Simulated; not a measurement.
# SnVF3, HSE06: a self-consistent calculation at fixed positions

Program: an electronic-structure code (development build), plane waves with its own PAW datasets. The cell is a known structure type with other elements put in, at an estimated volume. It was generated, and needn't be a real material.

## Input

Lengths are in Å, energies in eV and positions fractional. Keys for the starting density, mixing and convergence are left out.

```yaml
crystal:
  lattice:
    - [4.003725, 0.0, 0.0]
    - [0.0, 4.003725, 0.0]
    - [0.0, 0.0, 4.003725]
  atoms:
    - { symbol: Sn, position: [0.0, 0.0, 0.0] }
    - { symbol: V, position: [0.5, 0.5, 0.5], spin: 2.0 }
    - { symbol: F, position: [0.0, 0.5, 0.5] }
    - { symbol: F, position: [0.5, 0.0, 0.5] }
    - { symbol: F, position: [0.5, 0.5, 0.0] }
kpoints:
  mp_grid: { grid: [5, 5, 5], shift: [0, 0, 0] }
magnetization:
  spin_polarized: true
scf:
  occupations: { method: cold, width: 0.2853 }
hamiltonian:
  pseudopotentials: { kind: paw }
  xc: hse06
basis:
  ecutwfc: 420
```

## Result

- Free energy: -11365.4149 eV per cell, -2273.0830 eV per atom (its zero depends on the PAW datasets)
- Energy extrapolated to zero smearing: -11365.4157 eV per cell
- Valence electrons: 48
- k-points at the start of the run: 10
- Spin: collinear
- Total spin moment of the cell: about 3.0 μB

Electrons near each atom are the smooth valence density's integral over a sphere (radii in Å: Sn 1.40, V 1.40, F 0.96). The spheres may overlap, only waves up to 11 Å⁻¹ are summed, and the values aren't ionic charges. The spin moments are the program's own, from other spheres that don't overlap.

| Atom | Electrons | Spin moment, μB |
|---|---|---|
| Sn 1 | 11.93 | 0.01 |
| V 2 | 12.73 | 2.17 |
| F 3 | 6.79 | 0.04 |
| F 4 | 6.79 | 0.04 |
| F 5 | 6.79 | 0.04 |

Long-wave Fourier components of the smooth valence density, as its integral over the cell times exp(-iG·r), in electrons:

| h k l | d, Å | Re | Im |
|---|---|---|---|
| 0 0 1 | 4.004 | -6.08 | 0.00 |
| 0 1 0 | 4.004 | -6.08 | 0.00 |
| 1 0 0 | 4.004 | -6.08 | 0.00 |
| 0 1 1 | 2.831 | 10.4 | 0.00 |
| 0 1 -1 | 2.831 | 10.4 | 0.00 |
| 1 0 1 | 2.831 | 10.4 | 0.00 |
| 1 0 -1 | 2.831 | 10.4 | 0.00 |
| 1 1 0 | 2.831 | 10.4 | 0.00 |
| 1 -1 0 | 2.831 | 10.4 | 0.00 |
| 1 1 1 | 2.312 | 13.3 | 0.00 |
| 1 1 -1 | 2.312 | 13.3 | 0.00 |
| 1 -1 1 | 2.312 | 13.3 | 0.00 |
| 1 -1 -1 | 2.312 | 13.3 | 0.00 |
| 0 0 2 | 2.002 | 23.2 | 0.00 |

This state isn't known to be the ground state. A hybrid can settle in a wrong state on a partly filled d or f shell, so these values are doubtful.
